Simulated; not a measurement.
# Rb2PdS2, LC-ωPBE: a self-consistent calculation at fixed positions

Program: an electronic-structure code (development build), plane waves with its own PAW datasets. The cell is a known structure type with other elements put in, at an estimated volume. It was generated, and needn't be a real material.

## Input

Lengths are in Å, energies in eV and positions fractional. Keys for the starting density, mixing and convergence are left out.

```yaml
crystal:
  lattice:
    - [0.0, 0.0, 3.68076997]
    - [4.80345558, -3.62950537, 1.84038498]
    - [4.80345558, 3.62950537, -1.84038498]
  atoms:
    - { symbol: Rb, position: [0.5, 0.692, 0.692], spin: 0.0 }
    - { symbol: Rb, position: [0.5, 0.308, 0.308], spin: 0.0 }
    - { symbol: Pd, position: [0.0, 0.0, 0.0], spin: 1.0 }
    - { symbol: S, position: [0.716, 0.784, 0.216], spin: 0.0 }
    - { symbol: S, position: [0.284, 0.216, 0.784], spin: 0.0 }
kpoints:
  mp_grid: { grid: [3, 2, 2], shift: [0, 0, 0] }
magnetization:
  spin_polarized: true
scf:
  occupations: { method: fermi_dirac, width: 0.0666 }
hamiltonian:
  pseudopotentials: { kind: paw }
  xc: lc_wpbe
basis:
  ecutwfc: 420
```

## Result

The hybrid ran on the mesh above. Its free energy and density were then corrected to a 6×3×3 mesh, by adding the change that a PBE run showed between the two meshes.

- Free energy: -15318.6560 eV per cell, -3063.7312 eV per atom (its zero depends on the PAW datasets)
- Valence electrons: 48
- k-points at the start of the run: 6
- Spin: collinear, with every site's spin moment under 0.01 μB

Electrons near each atom are the smooth valence density's integral over a sphere (radii in Å: Rb 1.40, Pd 1.40, S 1.32). The spheres may overlap, only waves up to 11 Å⁻¹ are summed, and the values aren't ionic charges.

| Atom | Electrons |
|---|---|
| Rb 1 | 7.48 |
| Rb 2 | 7.48 |
| Pd 3 | 17.35 |
| S 4 | 5.40 |
| S 5 | 5.40 |

Long-wave Fourier components of the smooth valence density, as the integral over the cell of the density times exp(-iG·r), in electrons:

| h k l | d, Å | Re | Im |
|---|---|---|---|
| 0 0 1 | 5.792 | 12.9 | 0.00 |
| 0 1 0 | 5.792 | 12.9 | 0.00 |
| 0 1 1 | 4.803 | 14.5 | 0.00 |
| 0 1 -1 | 3.630 | 17.0 | 0.00 |
| 1 0 -1 | 3.437 | 9.57 | 0.00 |
| 1 1 0 | 3.437 | 9.57 | 0.00 |
| 1 1 -1 | 3.283 | 1.88 | 0.00 |
| 1 0 0 | 3.283 | 1.88 | 0.00 |
| 0 1 2 | 2.930 | 19.5 | 0.00 |
| 0 2 1 | 2.930 | 19.5 | 0.00 |
| 0 0 2 | 2.896 | 0.83 | 0.00 |
| 0 2 0 | 2.896 | 0.83 | 0.00 |
| 1 0 -2 | 2.710 | 15.2 | 0.00 |
| 1 1 1 | 2.710 | 15.2 | 0.00 |

This state isn't known to be the ground state.
